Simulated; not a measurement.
# Yb2Pt6, r2SCAN: a self-consistent calculation at fixed positions

Program: an electronic-structure code (development build), plane waves with its own PAW datasets. The cell matches entry 1537896 of the Crystallography Open Database, at 0.984 times its volume per atom.

## Input

Lengths are in Å, energies in eV and positions fractional. Keys for the starting density, mixing and convergence are left out.

```yaml
crystal:
  lattice:
    - [8.02053361, 0.0, 0.0]
    - [0.0, 4.0102668, 0.0]
    - [0.0, 0.0, 4.0102668]
  atoms:
    - { symbol: Yb, position: [0.0, 0.0, 0.0] }
    - { symbol: Yb, position: [0.5, 0.0, 0.0] }
    - { symbol: Pt, position: [0.0, 0.5, 0.5] }
    - { symbol: Pt, position: [0.5, 0.5, 0.5] }
    - { symbol: Pt, position: [0.25, 0.0, 0.5] }
    - { symbol: Pt, position: [0.75, 0.0, 0.5] }
    - { symbol: Pt, position: [0.25, 0.5, 0.0] }
    - { symbol: Pt, position: [0.75, 0.5, 0.0] }
kpoints:
  mp_grid: { grid: [3, 5, 5], shift: [0.0, 0.0, 0.0] }
magnetization:
  spin_polarized: true
scf:
  occupations: { method: fermi_dirac }
hamiltonian:
  pseudopotentials: { kind: paw }
  xc: r2scan
basis:
  ecutwfc: 500
```

## Result

- Free energy: -102839.6695 eV per cell, -12854.9587 eV per atom (its zero depends on the PAW datasets)
- Energy extrapolated to zero smearing: -102839.5302 eV per cell
- Valence electrons: 156
- k-points at the start of the run: 38 (the crystal's symmetry wasn't imposed)
- Spin: collinear
- Total spin moment of the cell: about 1.5 μB

Electrons near each atom are the smooth valence density's integral over a sphere (radii in Å: Yb 1.40, Pt 1.40). The spheres may overlap, only waves up to 11 Å⁻¹ are summed, and the values aren't ionic charges. The spin moments are the program's own, from other spheres that don't overlap.

| Atom | Electrons | Spin moment, μB |
|---|---|---|
| Yb 1 | 22.34 | 0.70 |
| Yb 2 | 22.34 | 0.70 |
| Pt 3 | 17.14 | 0.03 |
| Pt 4 | 17.14 | 0.03 |
| Pt 5 | 17.14 | 0.02 |
| Pt 6 | 17.14 | 0.02 |
| Pt 7 | 17.14 | 0.02 |
| Pt 8 | 17.14 | 0.02 |

Long-wave Fourier components of the smooth valence density, as its integral over the cell times exp(-iG·r), in electrons:

| h k l | d, Å | Re | Im |
|---|---|---|---|
| 2 0 0 | 4.010 | 11.0 | 0.00 |
| 0 0 1 | 4.010 | 11.0 | 0.00 |
| 0 1 0 | 4.010 | 11.0 | 0.00 |
| 2 0 1 | 2.836 | 11.0 | 0.00 |
| 2 0 -1 | 2.836 | 11.0 | 0.00 |
| 2 1 0 | 2.836 | 11.0 | 0.00 |
| 2 -1 0 | 2.836 | 11.0 | 0.00 |
| 0 1 1 | 2.836 | 10.9 | 0.00 |
| 0 1 -1 | 2.836 | 10.9 | 0.00 |
| 2 1 1 | 2.315 | 75.3 | 0.00 |
| 2 1 -1 | 2.315 | 75.3 | 0.00 |
| 2 -1 1 | 2.315 | 75.3 | 0.00 |
| 2 -1 -1 | 2.315 | 75.3 | 0.00 |
| 4 0 0 | 2.005 | 62.1 | 0.00 |

This state isn't known to be the ground state.
